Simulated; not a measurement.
# In2Bi4Se8Br2, RPBE: a self-consistent calculation at fixed positions

Program: an electronic-structure code (development build), plane waves with its own PAW datasets. The cell is strained, with displaced atoms. It was generated, and needn't be a real material.

## Input

Lengths are in Å, energies in eV and positions fractional. Keys for the starting density, mixing and convergence are left out.

```yaml
crystal:
  lattice:
    - [0.088055, 4.017355, 0.001161]
    - [10.673252, -1.785735, -0.280727]
    - [-4.584934, 1.903511, -9.408547]
  atoms:
    - { symbol: In, position: [0.834307, 0.118554, 0.435177] }
    - { symbol: In, position: [0.177226, 0.886938, 0.558325] }
    - { symbol: Bi, position: [0.201591, 0.312973, 0.907223] }
    - { symbol: Bi, position: [0.800889, 0.692671, 0.093515] }
    - { symbol: Bi, position: [0.546999, 0.324035, 0.226226] }
    - { symbol: Bi, position: [0.443842, 0.68128, 0.77937] }
    - { symbol: Se, position: [0.292337, 0.915986, 0.348388] }
    - { symbol: Se, position: [0.715716, 0.084167, 0.661735] }
    - { symbol: Se, position: [0.58581, 0.164117, 0.975649] }
    - { symbol: Se, position: [0.406615, 0.834371, 0.022049] }
    - { symbol: Se, position: [0.164448, 0.502079, 0.150858] }
    - { symbol: Se, position: [0.825836, 0.49247, 0.857541] }
    - { symbol: Se, position: [0.949938, 0.137743, 0.219765] }
    - { symbol: Se, position: [0.013601, 0.858322, 0.782502] }
    - { symbol: Br, position: [0.397664, 0.329236, 0.530663] }
    - { symbol: Br, position: [0.592432, 0.669726, 0.463282] }
kpoints:
  mp_grid: { grid: [5, 2, 2], shift: [0.5, 0.0, 0.5] }
magnetization:
  spin_polarized: false
scf:
  occupations: { method: fermi_dirac, width: 0.0109 }
  lower_state_search: "off"
hamiltonian:
  pseudopotentials: { kind: paw }
  xc: rpbe
basis:
  ecutwfc: 420
```

## Result

- Free energy: -110243.8382 eV per cell, -6890.2399 eV per atom (its zero depends on the PAW datasets)
- Energy extrapolated to zero smearing: -110243.8382 eV per cell
- Valence electrons: 228
- k-points at the start of the run: 10
- Spin: not polarised

Electrons near each atom are the smooth valence density's integral over a sphere (radii in Å: In 1.40, Bi 1.40, Se 1.40, Br 1.40). The spheres may overlap, only waves up to 11 Å⁻¹ are summed, and the values aren't ionic charges.

| Atom | Electrons |
|---|---|
| In 1 | 11.54 |
| In 2 | 11.56 |
| Bi 3 | 12.79 |
| Bi 4 | 12.79 |
| Bi 5 | 12.81 |
| Bi 6 | 12.88 |
| Se 7 | 15.20 |
| Se 8 | 15.10 |
| Se 9 | 15.14 |
| Se 10 | 15.21 |
| Se 11 | 15.11 |
| Se 12 | 15.13 |
| Se 13 | 15.17 |
| Se 14 | 15.10 |
| Br 15 | 6.12 |
| Br 16 | 6.11 |

Long-wave Fourier components of the smooth valence density, as the integral over the cell of the density times exp(-iG·r), in electrons:

| h k l | d, Å | Re | Im |
|---|---|---|---|
| 0 1 0 | 9.735 | 20.7 | -0.19 |
| 0 0 1 | 9.527 | 30.4 | -0.61 |
| 0 1 -1 | 8.921 | -15.2 | -0.51 |
| 0 1 1 | 5.719 | -49.5 | 1.07 |
| 0 2 -1 | 5.329 | -13.4 | 1.13 |
| 0 1 -2 | 5.226 | 2.58 | 0.95 |
| 0 2 0 | 4.867 | -11.0 | 1.56 |
| 0 0 2 | 4.763 | -5.71 | 3.41 |
| 0 2 -2 | 4.460 | 1.24 | 2.14 |
| 1 0 0 | 3.948 | -1.60 | 1.72 |
| 1 -1 1 | 3.886 | -1.62 | 1.14 |
| 1 0 1 | 3.813 | -16.1 | 1.53 |
| 1 -1 0 | 3.764 | -19.8 | 1.57 |
| 0 2 1 | 3.747 | -20.1 | -0.57 |

This state isn't known to be the ground state.
